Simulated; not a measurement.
# Sn4Ce2Li2, r2SCAN: a self-consistent calculation at fixed positions

Program: an electronic-structure code (development build), plane waves with its own PAW datasets. The cell matches entry 1525059 of the Crystallography Open Database, at 1.012 times its volume per atom.

## Input

Lengths are in Å, energies in eV and positions fractional. Keys for the starting density, mixing and convergence are left out.

```yaml
crystal:
  lattice:
    - [4.463317, 0.0, 0.0]
    - [2.231659, -9.071228, 0.0]
    - [0.0, 0.0, -4.542643]
  atoms:
    - { symbol: Sn, position: [0.459, 0.082, 0.75] }
    - { symbol: Sn, position: [0.541, 0.918, 0.25] }
    - { symbol: Ce, position: [0.099, 0.802, 0.75] }
    - { symbol: Ce, position: [0.901, 0.198, 0.25] }
    - { symbol: Sn, position: [0.754, 0.492, 0.75] }
    - { symbol: Sn, position: [0.246, 0.508, 0.25] }
    - { symbol: Li, position: [0.316, 0.368, 0.75] }
    - { symbol: Li, position: [0.684, 0.632, 0.25] }
kpoints:
  mp_grid: { grid: [4, 2, 4], shift: [0.5, 0.0, 0.0] }
magnetization:
  spin_polarized: false
scf:
  occupations: { method: fermi_dirac, width: 0.0848 }
  lower_state_search: standard
hamiltonian:
  pseudopotentials: { kind: paw }
  xc: r2scan
basis:
  ecutwfc: 500
```

## Result

- Free energy: -37748.1787 eV per cell, -4718.5223 eV per atom (its zero depends on the PAW datasets)
- Energy extrapolated to zero smearing: -37748.0156 eV per cell
- Valence electrons: 86
- k-points at the start of the run: 12
- Spin: not polarised

Electrons near each atom are the smooth valence density's integral over a sphere (radii in Å: Sn 1.40, Ce 1.40, Li 1.40). The spheres may overlap, only waves up to 11 Å⁻¹ are summed, and the values aren't ionic charges.

| Atom | Electrons |
|---|---|
| Sn 1 | 12.49 |
| Sn 2 | 12.49 |
| Ce 3 | 9.24 |
| Ce 4 | 9.24 |
| Sn 5 | 12.39 |
| Sn 6 | 12.39 |
| Li 7 | 3.22 |
| Li 8 | 3.22 |

Long-wave Fourier components of the smooth valence density, as its integral over the cell times exp(-iG·r), in electrons:

| h k l | d, Å | Re | Im |
|---|---|---|---|
| 0 1 0 | 9.071 | -0.31 | 0.00 |
| 0 2 0 | 4.536 | 20.1 | 0.00 |
| 1 0 0 | 4.334 | -9.90 | 0.00 |
| 1 1 0 | 4.334 | -9.90 | 0.00 |
| 0 1 1 | 4.062 | 1.56 | 0.00 |
| 0 1 -1 | 4.062 | -1.56 | 0.00 |
| 1 2 0 | 3.591 | -14.3 | 0.00 |
| 1 -1 0 | 3.591 | -14.3 | 0.00 |
| 0 2 1 | 3.210 | 3.19 | 0.00 |
| 0 2 -1 | 3.210 | -3.19 | 0.00 |
| 1 0 1 | 3.136 | -3.58 | 0.00 |
| 1 0 -1 | 3.136 | 3.58 | 0.00 |
| 1 1 1 | 3.136 | 3.58 | 0.00 |
| 1 1 -1 | 3.136 | -3.58 | 0.00 |

This state isn't known to be the ground state.
